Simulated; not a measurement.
# CeN, revPBE: a self-consistent calculation at fixed positions

Program: an electronic-structure code (development build), plane waves with its own PAW datasets. The cell is a known structure type with other elements put in, at an estimated volume. It was generated, and needn't be a real material.

## Input

Lengths are in Å, energies in eV and positions fractional. Keys for the starting density, mixing and convergence are left out.

```yaml
crystal:
  lattice:
    - [0.0, 2.5044, 2.5044]
    - [2.5044, 0.0, 2.5044]
    - [2.5044, 2.5044, 0.0]
  atoms:
    - { symbol: Ce, position: [0.0, 0.0, 0.0] }
    - { symbol: "N", position: [0.5, 0.5, 0.5] }
kpoints:
  mp_grid: { grid: [6, 6, 6], shift: [0.0, 0.0, 0.0] }
magnetization:
  spin_polarized: false
scf:
  occupations: { method: tetrahedron }
  lower_state_search: "off"
hamiltonian:
  pseudopotentials: { kind: paw }
  xc: revpbe
basis:
  ecutwfc: 420
```

## Result

- Free energy: -6970.5079 eV per cell, -3485.2539 eV per atom (its zero depends on the PAW datasets)
- Valence electrons: 17
- k-points at the start of the run: 16
- Spin: not polarised

Electrons near each atom are the smooth valence density's integral over a sphere (radii in Å: Ce 1.40, N 1.02). The spheres may overlap, only waves up to 11 Å⁻¹ are summed, and the values aren't ionic charges.

| Atom | Electrons |
|---|---|
| Ce 1 | 9.48 |
| N 2 | 4.82 |

Long-wave Fourier components of the smooth valence density, as its integral over the cell times exp(-iG·r), in electrons:

| h k l | d, Å | Re | Im |
|---|---|---|---|
| 0 0 1 | 2.892 | 0.90 | 0.00 |
| 0 1 0 | 2.892 | 0.90 | 0.00 |
| 1 0 0 | 2.892 | 0.90 | 0.00 |
| 1 1 1 | 2.892 | 0.90 | 0.00 |
| 0 1 1 | 2.504 | 6.05 | 0.00 |
| 1 0 1 | 2.504 | 6.05 | 0.00 |
| 1 1 0 | 2.504 | 6.05 | 0.00 |
| 0 1 -1 | 1.771 | 2.22 | 0.00 |
| 1 0 -1 | 1.771 | 2.22 | 0.00 |
| 1 1 2 | 1.771 | 2.22 | 0.00 |
| 1 2 1 | 1.771 | 2.22 | 0.00 |
| 1 -1 0 | 1.771 | 2.22 | 0.00 |
| 2 1 1 | 1.771 | 2.22 | 0.00 |
| 0 1 2 | 1.510 | -1.18 | 0.00 |

This state isn't known to be the ground state.
